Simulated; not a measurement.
# O2Na5SNi, PBE: a self-consistent calculation at fixed positions

Program: an electronic-structure code (development build), plane waves with its own PAW datasets. The cell is strained, with displaced atoms. It was generated, and needn't be a real material.

## Input

Lengths are in Å, energies in eV and positions fractional. Keys for the starting density, mixing and convergence are left out.

```yaml
crystal:
  lattice:
    - [4.402112, -0.053184, 0.036225]
    - [-0.053184, 4.477639, 0.009914]
    - [0.064367, 0.017616, 7.964952]
  atoms:
    - { symbol: O, position: [0.968519, 0.967521, 0.218653] }
    - { symbol: O, position: [0.017581, 0.008186, 0.772791] }
    - { symbol: Na, position: [0.976819, 0.498863, 0.260602] }
    - { symbol: Na, position: [0.51467, 0.023275, 0.255782] }
    - { symbol: Na, position: [0.9644, 0.519894, 0.746617] }
    - { symbol: Na, position: [0.505736, 0.985589, 0.745147] }
    - { symbol: S, position: [0.505204, 0.481751, 0.501126] }
    - { symbol: Na, position: [0.988419, 0.985032, 0.498673] }
    - { symbol: Ni, position: [0.026209, 0.002378, 0.998601] }
kpoints:
  mp_grid: { grid: [4, 4, 3], shift: [0.5, 0.5, 0.0] }
magnetization:
  spin_polarized: false
scf:
  occupations: { method: fermi_dirac }
  lower_state_search: "off"
hamiltonian:
  pseudopotentials: { kind: paw }
  xc: pbe
basis:
  ecutwfc: 420
```

## Result

- Free energy: -15312.8520 eV per cell, -1701.4280 eV per atom (its zero depends on the PAW datasets)
- Energy extrapolated to zero smearing: -15312.7402 eV per cell
- Valence electrons: 81
- k-points at the start of the run: 24
- Spin: not polarised

Electrons near each atom are the smooth valence density's integral over a sphere (radii in Å: O 0.95, Na 1.40, S 1.32, Ni 1.38). The spheres may overlap, only waves up to 11 Å⁻¹ are summed, and the values aren't ionic charges.

| Atom | Electrons |
|---|---|
| O 1 | 5.70 |
| O 2 | 5.69 |
| Na 3 | 8.49 |
| Na 4 | 8.54 |
| Na 5 | 8.45 |
| Na 6 | 8.49 |
| S 7 | 5.29 |
| Na 8 | 8.46 |
| Ni 9 | 18.20 |

Long-wave Fourier components of the smooth valence density, as its integral over the cell times exp(-iG·r), in electrons:

| h k l | d, Å | Re | Im |
|---|---|---|---|
| 0 0 1 | 7.964 | 3.89 | 0.20 |
| 0 1 0 | 4.477 | 29.7 | 1.26 |
| 1 0 0 | 4.401 | 29.1 | 2.33 |
| 0 0 2 | 3.982 | -12.7 | 0.54 |
| 0 1 1 | 3.910 | 12.2 | 0.00 |
| 0 1 -1 | 3.894 | 14.9 | -0.58 |
| 1 0 1 | 3.879 | 14.5 | -3.13 |
| 1 0 -1 | 3.825 | 11.5 | -3.21 |
| 1 -1 0 | 3.177 | 6.14 | -5.74 |
| 1 1 0 | 3.101 | 5.11 | -0.49 |
| 0 1 2 | 2.982 | 9.53 | -1.51 |
| 1 0 2 | 2.977 | 9.45 | -4.81 |
| 0 1 -2 | 2.968 | 8.44 | -0.36 |
| 1 -1 1 | 2.959 | 6.97 | -0.94 |

This state isn't known to be the ground state.
